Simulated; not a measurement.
# Cu4BiYb, r2SCAN: a self-consistent calculation at fixed positions

Program: an electronic-structure code (development build), plane waves with its own PAW datasets. The cell is a known structure type with other elements put in, then strained and with its atoms displaced. It was generated, and needn't be a real material.

## Input

Lengths are in Å, energies in eV and positions fractional. Keys for the starting density, mixing and convergence are left out.

```yaml
crystal:
  lattice:
    - [-0.002476, 3.574712, 3.570844]
    - [3.572393, -0.001009, 3.569378]
    - [3.577083, 3.577936, -0.0057]
  atoms:
    - { symbol: Cu, position: [0.616539, 0.620783, 0.619862], spin: 1.0 }
    - { symbol: Cu, position: [0.149826, 0.586805, 0.629207], spin: 1.0 }
    - { symbol: Cu, position: [0.660982, 0.648082, 0.129092], spin: 1.0 }
    - { symbol: Cu, position: [0.646093, 0.078443, 0.613254], spin: 1.0 }
    - { symbol: Bi, position: [0.021725, 0.001349, 0.976485] }
    - { symbol: Yb, position: [0.229458, 0.307045, 0.246141], spin: 1.0 }
kpoints:
  mp_grid: { grid: [4, 4, 4], shift: [0.5, 0.5, 0.5] }
magnetization:
  spin_polarized: true
scf:
  occupations: { method: fermi_dirac }
hamiltonian:
  pseudopotentials: { kind: paw }
  xc: r2scan
basis:
  ecutwfc: 500
```

## Result

- Free energy: -52741.8538 eV per cell, -8790.3090 eV per atom (its zero depends on the PAW datasets)
- Energy extrapolated to zero smearing: -52741.8061 eV per cell
- Valence electrons: 115
- k-points at the start of the run: 32
- Spin: collinear, with every site's spin moment under 0.01 μB

Electrons near each atom are the smooth valence density's integral over a sphere (radii in Å: Cu 1.40, Bi 1.40, Yb 1.40). The spheres may overlap, only waves up to 11 Å⁻¹ are summed, and the values aren't ionic charges.

| Atom | Electrons |
|---|---|
| Cu 1 | 18.84 |
| Cu 2 | 18.87 |
| Cu 3 | 18.85 |
| Cu 4 | 18.79 |
| Bi 5 | 13.05 |
| Yb 6 | 22.29 |

Long-wave Fourier components of the smooth valence density, as its integral over the cell times exp(-iG·r), in electrons:

| h k l | d, Å | Re | Im |
|---|---|---|---|
| 0 0 1 | 4.134 | -13.6 | 4.24 |
| 1 0 0 | 4.129 | -8.38 | 4.15 |
| 0 1 0 | 4.126 | -17.6 | 7.09 |
| 1 1 1 | 4.125 | -10.1 | -0.74 |
| 1 0 1 | 3.577 | -1.29 | -3.35 |
| 0 1 1 | 3.576 | -6.48 | 6.38 |
| 1 1 0 | 3.573 | -16.6 | 3.63 |
| 1 0 -1 | 2.530 | 20.9 | 1.67 |
| 1 1 2 | 2.530 | 21.5 | 6.34 |
| 0 1 -1 | 2.529 | 19.9 | -4.35 |
| 1 -1 0 | 2.528 | 21.5 | 16.0 |
| 2 1 1 | 2.526 | 18.7 | -9.31 |
| 1 2 1 | 2.525 | 18.3 | -19.4 |
| 1 0 2 | 2.158 | 18.9 | 30.8 |

This state isn't known to be the ground state.
